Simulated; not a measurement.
# KCd4P3YGe2Rh2, r2SCAN: a self-consistent calculation at fixed positions

Program: an electronic-structure code (development build), plane waves with its own PAW datasets. The cell is a stack of two films. It was generated, and needn't be a real material.

## Input

Lengths are in Å, energies in eV and positions fractional. Keys for the starting density, mixing and convergence are left out.

```yaml
crystal:
  lattice:
    - [4.114428, 0.01718, -0.016829]
    - [-2.03838, 4.526989, 0.006036]
    - [-0.060431, -0.007789, 14.773507]
  atoms:
    - { symbol: K, position: [0.939187, 0.457007, 0.211814] }
    - { symbol: Cd, position: [0.63482, 0.804777, 0.039699] }
    - { symbol: Cd, position: [0.195565, 0.094595, 0.364696] }
    - { symbol: Cd, position: [0.624802, 0.814384, 0.465943] }
    - { symbol: Cd, position: [0.93076, 0.482829, 0.593327] }
    - { symbol: P, position: [0.581963, 0.705589, 0.310848] }
    - { symbol: P, position: [0.265119, 0.138496, 0.085454] }
    - { symbol: P, position: [0.260713, 0.146919, 0.519435] }
    - { symbol: "Y", position: [0.991058, 0.159742, 0.829959] }
    - { symbol: Ge, position: [0.688001, 0.539391, 0.918487] }
    - { symbol: Ge, position: [0.360996, 0.912759, 0.717172] }
    - { symbol: Rh, position: [0.782838, 0.646396, 0.736342] }
    - { symbol: Rh, position: [0.366324, 0.786264, 0.889176] }
kpoints:
  mp_grid: { grid: [5, 4, 2], shift: [0.5, 0.5, 0.5] }
magnetization:
  spin_polarized: false
scf:
  occupations: { method: fermi_dirac }
  lower_state_search: "off"
hamiltonian:
  pseudopotentials: { kind: paw }
  xc: r2scan
basis:
  ecutwfc: 500
```

## Result

- Free energy: -62187.0431 eV per cell, -4783.6187 eV per atom (its zero depends on the PAW datasets)
- Energy extrapolated to zero smearing: -62186.9620 eV per cell
- Valence electrons: 177
- k-points at the start of the run: 20
- Spin: not polarised

Electrons near each atom are the smooth valence density's integral over a sphere (radii in Å: K 1.40, Cd 1.40, P 1.39, Y 1.40, Ge 1.40, Rh 1.40). The spheres may overlap, only waves up to 11 Å⁻¹ are summed, and the values aren't ionic charges.

| Atom | Electrons |
|---|---|
| K 1 | 7.97 |
| Cd 2 | 19.01 |
| Cd 3 | 18.91 |
| Cd 4 | 18.92 |
| Cd 5 | 18.80 |
| P 6 | 4.55 |
| P 7 | 4.23 |
| P 8 | 4.60 |
| Y 9 | 9.03 |
| Ge 10 | 13.49 |
| Ge 11 | 13.24 |
| Rh 12 | 16.55 |
| Rh 13 | 16.71 |

Long-wave Fourier components of the smooth valence density, as its integral over the cell times exp(-iG·r), in electrons:

| h k l | d, Å | Re | Im |
|---|---|---|---|
| 0 0 1 | 14.773 | -4.18 | 29.0 |
| 0 0 2 | 7.387 | 11.0 | 21.2 |
| 0 0 3 | 4.924 | 7.35 | -9.71 |
| 0 1 0 | 4.535 | 3.58 | 42.9 |
| 0 1 -1 | 4.337 | 15.2 | 28.1 |
| 0 1 1 | 4.335 | -24.1 | -0.24 |
| 0 1 -2 | 3.867 | 5.52 | -7.64 |
| 0 1 2 | 3.863 | 0.11 | 35.2 |
| 1 0 0 | 3.759 | -9.50 | 17.7 |
| 1 -1 0 | 3.735 | 7.17 | 1.29 |
| 0 0 4 | 3.693 | -3.10 | 3.02 |
| 1 0 -1 | 3.650 | -7.32 | 7.89 |
| 1 0 1 | 3.636 | -27.7 | 6.92 |
| 1 -1 -1 | 3.627 | -7.68 | 29.2 |

This state isn't known to be the ground state.
